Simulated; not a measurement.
# CsCoCl3, a composed functional: a self-consistent calculation at fixed positions

Program: an electronic-structure code (development build), plane waves with its own PAW datasets. The cell is a known structure type with other elements put in, at an estimated volume. It was generated, and needn't be a real material.

## Input

Lengths are in Å, energies in eV and positions fractional. Keys for the starting density, mixing and convergence are left out.

```yaml
crystal:
  lattice:
    - [5.01575, 0.0, 0.0]
    - [0.0, 5.01575, 0.0]
    - [0.0, 0.0, 5.01575]
  atoms:
    - { symbol: Cs, position: [0.0, 0.0, 0.0] }
    - { symbol: Co, position: [0.5, 0.5, 0.5], spin: 3.0 }
    - { symbol: Cl, position: [0.0, 0.5, 0.5] }
    - { symbol: Cl, position: [0.5, 0.0, 0.5] }
    - { symbol: Cl, position: [0.5, 0.5, 0.0] }
kpoints:
  mp_grid: { grid: [4, 4, 4], shift: [0, 0, 0] }
magnetization:
  spin_polarized: true
scf:
  occupations: { method: fermi_dirac, width: 0.0186 }
hamiltonian:
  pseudopotentials: { kind: paw }
  xc:
    exchange: pbe
    correlation: pbe
    exx: { coeff: 0.367, omega: 0.195 }
basis:
  ecutwfc: 420
```

## Result

- Free energy: -14051.5373 eV per cell, -2810.3075 eV per atom (its zero depends on the PAW datasets)
- Energy extrapolated to zero smearing: -14051.5373 eV per cell
- Valence electrons: 47
- k-points at the start of the run: 10
- Spin: collinear
- Total spin moment of the cell: about 3.0 μB

Electrons near each atom are the smooth valence density's integral over a sphere (radii in Å: Cs 1.40, Co 1.39, Cl 1.28). The spheres may overlap, only waves up to 11 Å⁻¹ are summed, and the values aren't ionic charges. The spin moments are the program's own, from other spheres that don't overlap.

| Atom | Electrons | Spin moment, μB |
|---|---|---|
| Cs 1 | 6.69 | 0.00 |
| Co 2 | 15.83 | 2.79 |
| Cl 3 | 6.29 | 0.04 |
| Cl 4 | 6.29 | 0.04 |
| Cl 5 | 6.29 | 0.04 |

Long-wave Fourier components of the smooth valence density, as the integral over the cell of the density times exp(-iG·r), in electrons:

| h k l | d, Å | Re | Im |
|---|---|---|---|
| 0 0 1 | 5.016 | -14.4 | 0.00 |
| 0 1 0 | 5.016 | -14.4 | 0.00 |
| 1 0 0 | 5.016 | -14.4 | 0.00 |
| 0 1 1 | 3.547 | 12.9 | 0.00 |
| 0 1 -1 | 3.547 | 12.9 | 0.00 |
| 1 0 1 | 3.547 | 12.9 | 0.00 |
| 1 0 -1 | 3.547 | 12.9 | 0.00 |
| 1 1 0 | 3.547 | 12.9 | 0.00 |
| 1 -1 0 | 3.547 | 12.9 | 0.00 |
| 1 1 1 | 2.896 | 0.70 | 0.00 |
| 1 1 -1 | 2.896 | 0.70 | 0.00 |
| 1 -1 1 | 2.896 | 0.70 | 0.00 |
| 1 -1 -1 | 2.896 | 0.69 | 0.00 |
| 0 0 2 | 2.508 | 20.9 | 0.00 |

This state isn't known to be the ground state.
